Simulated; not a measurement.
# Cd4Cl4Zn6Nb2, a composed functional: a self-consistent calculation at fixed positions

Program: an electronic-structure code (development build), plane waves with its own PAW datasets. The cell is a stack of two films. It was generated, and needn't be a real material.

## Input

Lengths are in Å, energies in eV and positions fractional. Keys for the starting density, mixing and convergence are left out.

```yaml
crystal:
  lattice:
    - [4.077983, -0.099637, -0.021068]
    - [-1.214453, 5.717268, 0.135769]
    - [-0.073303, 0.332432, 14.314122]
  atoms:
    - { symbol: Cd, position: [0.973092, 0.268371, 0.181146] }
    - { symbol: Cd, position: [0.13885, 0.544184, 0.496777] }
    - { symbol: Cd, position: [0.212873, 0.675584, 0.120635] }
    - { symbol: Cd, position: [0.352282, 0.929327, 0.415292] }
    - { symbol: Cl, position: [0.81213, 0.903193, 0.25331] }
    - { symbol: Cl, position: [0.940016, 0.145859, 0.5656] }
    - { symbol: Cl, position: [0.413509, 0.043647, 0.035091] }
    - { symbol: Cl, position: [0.537164, 0.354863, 0.360825] }
    - { symbol: Zn, position: [0.204473, 0.996809, 0.741806] }
    - { symbol: Zn, position: [0.226913, 0.448055, 0.914196] }
    - { symbol: Zn, position: [0.696282, 0.202409, 0.660366] }
    - { symbol: Zn, position: [0.695942, 0.737422, 0.831593] }
    - { symbol: Zn, position: [0.243737, 0.487662, 0.743384] }
    - { symbol: Zn, position: [0.20412, 0.980716, 0.92214] }
    - { symbol: Nb, position: [0.707242, 0.736221, 0.655959] }
    - { symbol: Nb, position: [0.667424, 0.2328, 0.823863] }
kpoints:
  mp_grid: { grid: [5, 3, 2], shift: [0.5, 0.0, 0.0] }
magnetization:
  spin_polarized: false
scf:
  occupations: { method: fermi_dirac }
  lower_state_search: "off"
hamiltonian:
  pseudopotentials: { kind: paw }
  xc:
    exchange: { pbe: { weight: 1.0, kappa: 0.654, mu: 0.1926 } }
    correlation: pbesol
basis:
  ecutwfc: 420
```

## Result

- Free energy: -66197.1753 eV per cell, -4137.3235 eV per atom (its zero depends on the PAW datasets)
- Energy extrapolated to zero smearing: -66197.0440 eV per cell
- Valence electrons: 206
- k-points at the start of the run: 16
- Spin: not polarised

Electrons near each atom are the smooth valence density's integral over a sphere (radii in Å: Cd 1.40, Cl 1.28, Zn 1.40, Nb 1.40). The spheres may overlap, only waves up to 11 Å⁻¹ are summed, and the values aren't ionic charges.

| Atom | Electrons |
|---|---|
| Cd 1 | 18.81 |
| Cd 2 | 18.79 |
| Cd 3 | 18.78 |
| Cd 4 | 18.75 |
| Cl 5 | 6.25 |
| Cl 6 | 6.78 |
| Cl 7 | 6.63 |
| Cl 8 | 6.18 |
| Zn 9 | 11.73 |
| Zn 10 | 11.32 |
| Zn 11 | 12.57 |
| Zn 12 | 11.56 |
| Zn 13 | 11.66 |
| Zn 14 | 12.19 |
| Nb 15 | 11.36 |
| Nb 16 | 11.55 |

Long-wave Fourier components of the smooth valence density, as its integral over the cell times exp(-iG·r), in electrons:

| h k l | d, Å | Re | Im |
|---|---|---|---|
| 0 0 1 | 14.302 | -0.62 | 24.7 |
| 0 0 2 | 7.151 | -13.7 | -1.18 |
| 0 1 0 | 5.681 | 1.99 | 1.08 |
| 0 1 1 | 5.365 | 2.24 | -3.67 |
| 0 1 -1 | 5.199 | -1.46 | -3.28 |
| 0 0 3 | 4.768 | -32.6 | -20.6 |
| 0 1 2 | 4.551 | -7.94 | 25.9 |
| 0 1 -2 | 4.353 | -1.94 | 1.98 |
| 1 0 0 | 3.968 | 11.4 | -35.7 |
| 1 0 1 | 3.824 | -6.65 | -22.3 |
| 1 0 -1 | 3.824 | 16.8 | 4.95 |
| 0 1 3 | 3.737 | 43.9 | -5.45 |
| 1 -1 0 | 3.677 | -34.9 | 19.3 |
| 1 -1 -1 | 3.587 | 2.29 | -20.3 |

This state isn't known to be the ground state.
